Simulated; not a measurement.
# Si, a composed functional: a self-consistent calculation at fixed positions

Program: an electronic-structure code (development build), plane waves with its own PAW datasets. The system is an isolated atom, molecule or cluster in a periodic box.

## Input

Lengths are in Å, energies in eV and positions fractional. Keys for the starting density, mixing and convergence are left out.

```yaml
crystal:
  lattice:
    - [11.146078, 0.0, 0.0]
    - [0.0, 9.177117, 0.0]
    - [0.0, 0.0, 9.130068]
  atoms:
    - { symbol: Si, position: [0.187188, 0.131539, 0.225635] }
kpoints:
  mp_grid: { grid: [1, 1, 1], shift: [0.0, 0.0, 0.0] }
magnetization:
  spin_polarized: false
scf:
  occupations: { method: fermi_dirac }
  lower_state_search: "off"
hamiltonian:
  pseudopotentials: { kind: paw }
  xc: { exchange: b88, correlation: vwn5 }
basis:
  ecutwfc: 420
```

## Result

- Free energy: -649.0245 eV per cell, -649.0245 eV per atom (its zero depends on the PAW datasets)
- Energy extrapolated to zero smearing: -648.8335 eV per cell
- Valence electrons: 4
- k-points at the start of the run: 1
- Spin: not polarised

Electrons near each atom are the smooth valence density's integral over a sphere (radii in Å: Si 1.40). The spheres may overlap, only waves up to 11 Å⁻¹ are summed, and the values aren't ionic charges.

| Atom | Electrons |
|---|---|
| Si 1 | 2.56 |

Long-wave Fourier components of the smooth valence density, as its integral over the cell times exp(-iG·r), in electrons:

| h k l | d, Å | Re | Im |
|---|---|---|---|
| 1 0 0 | 11.146 | 1.38 | -3.31 |
| 0 1 0 | 9.177 | 2.31 | -2.51 |
| 0 0 1 | 9.130 | 0.52 | -3.37 |
| 1 1 0 | 7.085 | -1.29 | -2.79 |
| 1 -1 0 | 7.085 | 2.89 | -1.05 |
| 1 0 1 | 7.063 | -2.62 | -1.60 |
| 1 0 -1 | 7.063 | 2.98 | 0.73 |
| 0 1 1 | 6.473 | -1.82 | -2.29 |
| 0 1 -1 | 6.473 | 2.43 | 1.63 |
| 1 1 1 | 5.597 | -2.54 | 0.73 |
| 1 1 -1 | 5.597 | 2.20 | -1.46 |
| 1 -1 1 | 5.597 | -0.52 | -2.59 |
| 1 -1 -1 | 5.597 | 1.27 | 2.31 |
| 2 0 0 | 5.573 | -1.85 | -1.86 |

This state isn't known to be the ground state.
